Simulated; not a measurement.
# Cd4As6Se2, PBE: a self-consistent calculation at fixed positions

Program: an electronic-structure code (development build), plane waves with its own PAW datasets. The cell is a known structure type with other elements put in, then strained and with its atoms displaced. It was generated, and needn't be a real material.

## Input

Lengths are in Å, energies in eV and positions fractional. Keys for the starting density, mixing and convergence are left out.

```yaml
crystal:
  lattice:
    - [4.064549, 4.677769, -0.000129]
    - [4.183953, -4.782761, -0.010134]
    - [1.446445, -0.02644, -7.630204]
  atoms:
    - { symbol: Cd, position: [0.414896, 0.141214, 0.703448] }
    - { symbol: Cd, position: [0.885554, 0.625932, 0.754842] }
    - { symbol: Cd, position: [0.645461, 0.889203, 0.266655] }
    - { symbol: Cd, position: [0.055432, 0.321557, 0.276969] }
    - { symbol: As, position: [0.174505, 0.074453, 0.067594] }
    - { symbol: As, position: [0.937508, 0.792263, 0.427635] }
    - { symbol: As, position: [0.819645, 0.943852, 0.955177] }
    - { symbol: As, position: [0.070002, 0.192319, 0.545097] }
    - { symbol: As, position: [0.824359, 0.22093, 0.738818] }
    - { symbol: As, position: [0.220747, 0.754058, 0.261142] }
    - { symbol: Se, position: [0.355378, 0.593403, 0.756211] }
    - { symbol: Se, position: [0.647566, 0.373168, 0.250465] }
kpoints:
  mp_grid: { grid: [3, 3, 3], shift: [0.5, 0.0, 0.5] }
magnetization:
  spin_polarized: false
scf:
  occupations: { method: fermi_dirac }
  lower_state_search: "off"
hamiltonian:
  pseudopotentials: { kind: paw }
  xc: pbe
basis:
  ecutwfc: 420
```

## Result

- Free energy: -73088.4707 eV per cell, -6090.7059 eV per atom (its zero depends on the PAW datasets)
- Energy extrapolated to zero smearing: -73088.3439 eV per cell
- Valence electrons: 202
- k-points at the start of the run: 14
- Spin: not polarised

Electrons near each atom are the smooth valence density's integral over a sphere (radii in Å: Cd 1.40, As 1.40, Se 1.40). The spheres may overlap, only waves up to 11 Å⁻¹ are summed, and the values aren't ionic charges.

| Atom | Electrons |
|---|---|
| Cd 1 | 18.67 |
| Cd 2 | 18.73 |
| Cd 3 | 18.86 |
| Cd 4 | 19.14 |
| As 5 | 14.05 |
| As 6 | 14.39 |
| As 7 | 14.21 |
| As 8 | 14.75 |
| As 9 | 14.67 |
| As 10 | 14.37 |
| Se 11 | 14.75 |
| Se 12 | 14.83 |

Long-wave Fourier components of the smooth valence density, as its integral over the cell times exp(-iG·r), in electrons:

| h k l | d, Å | Re | Im |
|---|---|---|---|
| 0 0 1 | 7.628 | -11.1 | -4.53 |
| 0 1 0 | 6.228 | 18.1 | -8.93 |
| 1 0 0 | 6.079 | 31.0 | 9.27 |
| 0 1 1 | 5.210 | 19.6 | -3.48 |
| 1 0 1 | 5.114 | -10.4 | -2.67 |
| 1 -1 0 | 4.729 | 7.90 | 5.42 |
| 0 1 -1 | 4.514 | 1.22 | 13.6 |
| 1 0 -1 | 4.461 | -7.48 | 9.52 |
| 1 1 0 | 4.050 | -10.7 | -0.18 |
| 1 -1 -1 | 4.023 | -10.9 | 1.65 |
| 1 -1 1 | 4.016 | 19.8 | 2.51 |
| 1 1 1 | 3.892 | -4.63 | -2.05 |
| 0 0 2 | 3.814 | -71.1 | 2.17 |
| 0 1 2 | 3.486 | 6.07 | -6.35 |

This state isn't known to be the ground state.
